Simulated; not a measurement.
# Rb2MoNaF6, PBE: a self-consistent calculation at fixed positions

Program: an electronic-structure code (development build), plane waves with its own PAW datasets. The cell is strained, with displaced atoms. It was generated, and needn't be a real material.

## Input

Lengths are in Å, energies in eV and positions fractional. Keys for the starting density, mixing and convergence are left out.

```yaml
crystal:
  lattice:
    - [-0.013582, 4.448908, 4.513482]
    - [4.50557, -0.052724, 4.552625]
    - [4.381447, 4.363927, 0.071399]
  atoms:
    - { symbol: Rb, position: [0.253855, 0.233271, 0.237259] }
    - { symbol: Rb, position: [0.717926, 0.76359, 0.788959] }
    - { symbol: Mo, position: [0.00419, 0.000671, 0.019665] }
    - { symbol: Na, position: [0.512428, 0.462109, 0.536446] }
    - { symbol: F, position: [0.756663, 0.262345, 0.21517] }
    - { symbol: F, position: [0.277892, 0.75284, 0.211721] }
    - { symbol: F, position: [0.212086, 0.800113, 0.750143] }
    - { symbol: F, position: [0.753856, 0.229285, 0.77958] }
    - { symbol: F, position: [0.232472, 0.235231, 0.77531] }
    - { symbol: F, position: [0.736313, 0.78096, 0.239284] }
kpoints:
  mp_grid: { grid: [4, 4, 4], shift: [0.0, 0.5, 0.0] }
magnetization:
  spin_polarized: false
scf:
  occupations: { method: fermi_dirac }
  lower_state_search: "off"
hamiltonian:
  pseudopotentials: { kind: paw }
  xc: pbe
basis:
  ecutwfc: 420
```

## Result

- Free energy: -17835.2818 eV per cell, -1783.5282 eV per atom (its zero depends on the PAW datasets)
- Energy extrapolated to zero smearing: -17835.0782 eV per cell
- Valence electrons: 83
- k-points at the start of the run: 32
- Spin: not polarised

Electrons near each atom are the smooth valence density's integral over a sphere (radii in Å: Rb 1.40, Mo 1.40, Na 1.40, F 0.96). The spheres may overlap, only waves up to 11 Å⁻¹ are summed, and the values aren't ionic charges.

| Atom | Electrons |
|---|---|
| Rb 1 | 7.45 |
| Rb 2 | 7.46 |
| Mo 3 | 12.53 |
| Na 4 | 8.36 |
| F 5 | 6.70 |
| F 6 | 6.69 |
| F 7 | 6.68 |
| F 8 | 6.69 |
| F 9 | 6.70 |
| F 10 | 6.67 |

Long-wave Fourier components of the smooth valence density, as its integral over the cell times exp(-iG·r), in electrons:

| h k l | d, Å | Re | Im |
|---|---|---|---|
| 0 1 0 | 5.233 | 9.05 | -2.18 |
| 1 0 0 | 5.173 | 2.65 | 0.53 |
| 1 1 1 | 5.150 | 3.65 | -1.11 |
| 0 0 1 | 5.042 | 10.9 | 0.43 |
| 1 1 0 | 4.496 | 18.3 | -2.71 |
| 0 1 1 | 4.448 | 18.9 | 0.52 |
| 1 0 1 | 4.431 | 17.7 | 0.33 |
| 1 2 1 | 3.202 | 12.7 | 3.18 |
| 1 -1 0 | 3.189 | 12.7 | -1.37 |
| 2 1 1 | 3.168 | 12.2 | -0.10 |
| 0 1 -1 | 3.144 | 11.7 | 1.16 |
| 1 0 -1 | 3.123 | 11.6 | 0.37 |
| 1 1 2 | 3.091 | 11.7 | -6.63 |
| 1 2 0 | 2.726 | 0.63 | -3.06 |

This state isn't known to be the ground state.
